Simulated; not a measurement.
# ScB12, a composed functional: a self-consistent calculation at fixed positions

Program: an electronic-structure code (development build), plane waves with its own PAW datasets. The cell is a known structure type with other elements put in, then strained and with its atoms displaced. It was generated, and needn't be a real material.

## Input

Lengths are in Å, energies in eV and positions fractional. Keys for the starting density, mixing and convergence are left out.

```yaml
crystal:
  lattice:
    - [0.029455, -0.059709, 3.886842]
    - [3.49888, -3.395075, 2.023821]
    - [3.567204, 3.492854, -1.970701]
  atoms:
    - { symbol: Sc, position: [0.972748, 0.998864, 0.995355] }
    - { symbol: B, position: [0.003359, 0.367305, 0.373714] }
    - { symbol: B, position: [0.339605, 0.633394, 0.35236] }
    - { symbol: B, position: [0.016503, 0.639002, 0.637684] }
    - { symbol: B, position: [0.636683, 0.351993, 0.628873] }
    - { symbol: B, position: [0.472926, 0.773943, 0.763795] }
    - { symbol: B, position: [0.26767, 0.233205, 0.767358] }
    - { symbol: B, position: [0.521762, 0.216931, 0.213987] }
    - { symbol: B, position: [0.69383, 0.789177, 0.210129] }
    - { symbol: B, position: [0.490143, 0.008388, 0.50887] }
    - { symbol: B, position: [0.500274, 0.479762, 0.000773] }
    - { symbol: B, position: [0.984121, 0.0056, 0.488309] }
    - { symbol: B, position: [0.998665, 0.491795, 0.992311] }
kpoints:
  mp_grid: { grid: [5, 4, 4], shift: [0.0, 0.0, 0.5] }
magnetization:
  spin_polarized: false
scf:
  occupations: { method: fermi_dirac, width: 0.0163 }
  lower_state_search: "off"
hamiltonian:
  pseudopotentials: { kind: paw }
  xc: { exchange: r2scan, correlation: pbe }
basis:
  ecutwfc: 500
```

## Result

- Free energy: -4003.5730 eV per cell, -307.9672 eV per atom (its zero depends on the PAW datasets)
- Energy extrapolated to zero smearing: -4003.5711 eV per cell
- Valence electrons: 47
- k-points at the start of the run: 40
- Spin: not polarised

Electrons near each atom are the smooth valence density's integral over a sphere (radii in Å: Sc 1.40, B 1.15). The spheres may overlap, only waves up to 11 Å⁻¹ are summed, and the values aren't ionic charges.

| Atom | Electrons |
|---|---|
| Sc 1 | 10.17 |
| B 2 | 2.91 |
| B 3 | 2.85 |
| B 4 | 2.93 |
| B 5 | 2.93 |
| B 6 | 3.02 |
| B 7 | 3.12 |
| B 8 | 3.15 |
| B 9 | 2.93 |
| B 10 | 3.14 |
| B 11 | 3.18 |
| B 12 | 3.22 |
| B 13 | 3.10 |

Long-wave Fourier components of the smooth valence density, as its integral over the cell times exp(-iG·r), in electrons:

| h k l | d, Å | Re | Im |
|---|---|---|---|
| 0 0 1 | 4.979 | 4.47 | 0.35 |
| 0 1 0 | 4.839 | 4.66 | -0.64 |
| 0 1 1 | 3.532 | 3.75 | 0.03 |
| 1 1 0 | 3.427 | 4.85 | 1.88 |
| 1 1 -1 | 3.423 | 4.40 | 1.23 |
| 0 1 -1 | 3.412 | 3.52 | 0.15 |
| 1 0 -1 | 3.382 | 3.69 | 1.08 |
| 1 0 0 | 3.332 | 4.24 | 0.83 |
| 0 0 2 | 2.490 | 5.10 | -0.15 |
| 1 0 -2 | 2.458 | 5.28 | 0.16 |
| 1 2 0 | 2.457 | 5.28 | 0.88 |
| 1 1 1 | 2.457 | 5.17 | 0.91 |
| 1 1 -2 | 2.453 | 4.87 | 0.51 |
| 1 2 -1 | 2.435 | 5.46 | 0.58 |

This state isn't known to be the ground state.
